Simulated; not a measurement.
# Rh3Y, PBE: a self-consistent calculation at fixed positions

Program: an electronic-structure code (development build), plane waves with its own PAW datasets. The cell is a known structure type with other elements put in, then strained and with its atoms displaced. It was generated, and needn't be a real material.

## Input

Lengths are in Å, energies in eV and positions fractional. Keys for the starting density, mixing and convergence are left out.

```yaml
crystal:
  lattice:
    - [3.997996, -0.001059, 0.060283]
    - [-0.001059, 4.114088, 0.018054]
    - [0.060283, 0.018054, 4.130657]
  atoms:
    - { symbol: Rh, position: [0.984134, 0.470134, 0.506194] }
    - { symbol: Rh, position: [0.488263, 0.989951, 0.506243] }
    - { symbol: Rh, position: [0.427222, 0.501257, 0.99727] }
    - { symbol: "Y", position: [0.954124, 0.98543, 0.99912] }
kpoints:
  mp_grid: { grid: [5, 5, 4], shift: [0.0, 0.0, 0.5] }
magnetization:
  spin_polarized: false
scf:
  occupations: { method: fermi_dirac }
  lower_state_search: "off"
hamiltonian:
  pseudopotentials: { kind: paw }
  xc: pbe
basis:
  ecutwfc: 420
```

## Result

- Free energy: -23059.0189 eV per cell, -5764.7547 eV per atom (its zero depends on the PAW datasets)
- Energy extrapolated to zero smearing: -23058.9466 eV per cell
- Valence electrons: 62
- k-points at the start of the run: 50
- Spin: not polarised

Electrons near each atom are the smooth valence density's integral over a sphere (radii in Å: Rh 1.40, Y 1.40). The spheres may overlap, only waves up to 11 Å⁻¹ are summed, and the values aren't ionic charges.

| Atom | Electrons |
|---|---|
| Rh 1 | 16.21 |
| Rh 2 | 16.21 |
| Rh 3 | 16.23 |
| Y 4 | 9.16 |

Long-wave Fourier components of the smooth valence density, as its integral over the cell times exp(-iG·r), in electrons:

| h k l | d, Å | Re | Im |
|---|---|---|---|
| 0 0 1 | 4.129 | -6.00 | 1.30 |
| 0 1 0 | 4.114 | -5.83 | -0.86 |
| 1 0 0 | 3.997 | -4.97 | -3.40 |
| 0 1 1 | 2.927 | -5.51 | 1.71 |
| 1 0 1 | 2.915 | -4.39 | -3.58 |
| 0 1 -1 | 2.902 | -5.57 | 1.98 |
| 1 -1 0 | 2.868 | -6.44 | 6.42 |
| 1 1 0 | 2.866 | -6.16 | 2.01 |
| 1 0 -1 | 2.830 | -4.45 | -3.24 |
| 1 1 1 | 2.385 | 27.8 | 8.16 |
| 1 -1 1 | 2.372 | 27.9 | 3.36 |
| 1 -1 -1 | 2.339 | 27.6 | 4.30 |
| 1 1 -1 | 2.325 | 26.7 | 8.86 |
| 0 0 2 | 2.065 | 23.9 | -0.81 |

This state isn't known to be the ground state.
